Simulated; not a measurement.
# Ge4Ce2Ni2, PBE: a self-consistent calculation at fixed positions

Program: an electronic-structure code (development build), plane waves with its own PAW datasets. The cell is strained, with displaced atoms. It was generated, and needn't be a real material.

## Input

Lengths are in Å, energies in eV and positions fractional. Keys for the starting density, mixing and convergence are left out.

```yaml
crystal:
  lattice:
    - [4.332899, 0.003236, -0.001101]
    - [2.160055, -8.592337, 0.001851]
    - [0.001091, 0.001204, -4.310694]
  atoms:
    - { symbol: Ge, position: [0.404564, 0.1082, 0.758863] }
    - { symbol: Ge, position: [0.537607, 0.928426, 0.189884] }
    - { symbol: Ce, position: [0.13898, 0.766699, 0.742054] }
    - { symbol: Ce, position: [0.902402, 0.19814, 0.254957] }
    - { symbol: Ge, position: [0.666852, 0.524985, 0.765349] }
    - { symbol: Ge, position: [0.249154, 0.51075, 0.302791] }
    - { symbol: Ni, position: [0.305881, 0.34013, 0.744384] }
    - { symbol: Ni, position: [0.762619, 0.642223, 0.331005] }
kpoints:
  mp_grid: { grid: [4, 2, 4], shift: [0.0, 0.5, 0.5] }
magnetization:
  spin_polarized: false
scf:
  occupations: { method: fermi_dirac }
  lower_state_search: "off"
hamiltonian:
  pseudopotentials: { kind: paw }
  xc: pbe
basis:
  ecutwfc: 420
```

## Result

- Free energy: -42013.8204 eV per cell, -5251.7275 eV per atom (its zero depends on the PAW datasets)
- Energy extrapolated to zero smearing: -42013.6098 eV per cell
- Valence electrons: 116
- k-points at the start of the run: 16
- Spin: not polarised

Electrons near each atom are the smooth valence density's integral over a sphere (radii in Å: Ge 1.40, Ce 1.40, Ni 1.38). The spheres may overlap, only waves up to 11 Å⁻¹ are summed, and the values aren't ionic charges.

| Atom | Electrons |
|---|---|
| Ge 1 | 13.46 |
| Ge 2 | 13.01 |
| Ce 3 | 9.37 |
| Ce 4 | 9.29 |
| Ge 5 | 13.16 |
| Ge 6 | 13.21 |
| Ni 7 | 18.01 |
| Ni 8 | 17.99 |

Long-wave Fourier components of the smooth valence density, as its integral over the cell times exp(-iG·r), in electrons:

| h k l | d, Å | Re | Im |
|---|---|---|---|
| 0 1 0 | 8.594 | -19.7 | -0.23 |
| 0 0 1 | 4.311 | -6.51 | 3.36 |
| 0 2 0 | 4.297 | 8.84 | -11.4 |
| 1 0 0 | 4.203 | -19.7 | -5.77 |
| 1 1 0 | 4.200 | -28.3 | 2.58 |
| 0 1 -1 | 3.854 | -9.37 | -1.75 |
| 0 1 1 | 3.852 | 32.3 | -6.52 |
| 1 -1 0 | 3.458 | 14.0 | -6.62 |
| 1 2 0 | 3.453 | 4.75 | -2.70 |
| 0 2 -1 | 3.044 | 11.5 | 16.3 |
| 0 2 1 | 3.042 | -7.32 | 0.94 |
| 1 0 1 | 3.010 | 15.8 | -12.2 |
| 1 1 1 | 3.009 | -5.56 | 2.31 |
| 1 0 -1 | 3.008 | -25.9 | 9.00 |

This state isn't known to be the ground state.
